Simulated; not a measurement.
# ReO6Sr2Zn, a composed functional: a self-consistent calculation at fixed positions

Program: an electronic-structure code (development build), plane waves with its own PAW datasets. The cell is strained, with displaced atoms. It was generated, and needn't be a real material.

## Input

Lengths are in Å, energies in eV and positions fractional. Keys for the starting density, mixing and convergence are left out.

```yaml
crystal:
  lattice:
    - [0.066238, 5.345396, -0.055061]
    - [5.453598, 0.066238, -0.043006]
    - [2.790775, 2.745324, -4.04934]
  atoms:
    - { symbol: Re, position: [0.527573, 0.50106, 0.993751] }
    - { symbol: O, position: [0.264106, 0.244399, 0.514177] }
    - { symbol: O, position: [0.721679, 0.738197, 0.524195] }
    - { symbol: O, position: [0.219225, 0.30053, 0.002969] }
    - { symbol: O, position: [0.290323, 0.788666, 0.995342] }
    - { symbol: O, position: [0.774645, 0.72307, 0.982374] }
    - { symbol: O, position: [0.69981, 0.225745, 0.013492] }
    - { symbol: Sr, position: [0.701077, 0.246676, 0.521241] }
    - { symbol: Sr, position: [0.233311, 0.747665, 0.533471] }
    - { symbol: Zn, position: [0.996756, 0.985152, 0.021647] }
kpoints:
  mp_grid: { grid: [4, 4, 5], shift: [0.0, 0.5, 0.0] }
magnetization:
  spin_polarized: false
scf:
  occupations: { method: fermi_dirac, width: 0.13 }
  lower_state_search: "off"
hamiltonian:
  pseudopotentials: { kind: paw }
  xc: { exchange: r2scan, correlation: pbesol }
basis:
  ecutwfc: 500
```

## Result

- Free energy: -24774.9567 eV per cell, -2477.4957 eV per atom (its zero depends on the PAW datasets)
- Energy extrapolated to zero smearing: -24774.8475 eV per cell
- Valence electrons: 83
- k-points at the start of the run: 40
- Spin: not polarised

Electrons near each atom are the smooth valence density's integral over a sphere (radii in Å: Re 1.40, O 0.95, Sr 1.40, Zn 1.40). The spheres may overlap, only waves up to 11 Å⁻¹ are summed, and the values aren't ionic charges.

| Atom | Electrons |
|---|---|
| Re 1 | 15.19 |
| O 2 | 5.77 |
| O 3 | 5.84 |
| O 4 | 5.81 |
| O 5 | 5.84 |
| O 6 | 5.93 |
| O 7 | 5.95 |
| Sr 8 | 8.14 |
| Sr 9 | 8.10 |
| Zn 10 | 12.15 |

Long-wave Fourier components of the smooth valence density, as its integral over the cell times exp(-iG·r), in electrons:

| h k l | d, Å | Re | Im |
|---|---|---|---|
| 0 1 1 | 4.537 | -3.44 | -0.61 |
| 1 0 1 | 4.485 | 0.81 | 0.21 |
| 0 1 0 | 4.473 | -1.64 | 1.05 |
| 1 0 0 | 4.403 | -4.59 | 1.41 |
| 0 0 1 | 3.999 | 17.8 | 2.67 |
| 1 1 1 | 3.863 | 16.7 | -2.79 |
| 1 -1 0 | 3.771 | 16.8 | -4.49 |
| 1 1 2 | 2.814 | 14.8 | -2.74 |
| 1 -1 1 | 2.748 | 14.2 | -0.64 |
| 1 1 0 | 2.744 | 13.7 | 0.93 |
| 1 -1 -1 | 2.739 | 13.5 | 0.47 |
| 0 2 1 | 2.726 | 16.8 | 1.12 |
| 2 0 1 | 2.672 | 14.9 | -2.24 |
| 0 1 2 | 2.410 | -0.12 | -2.14 |

This state isn't known to be the ground state.
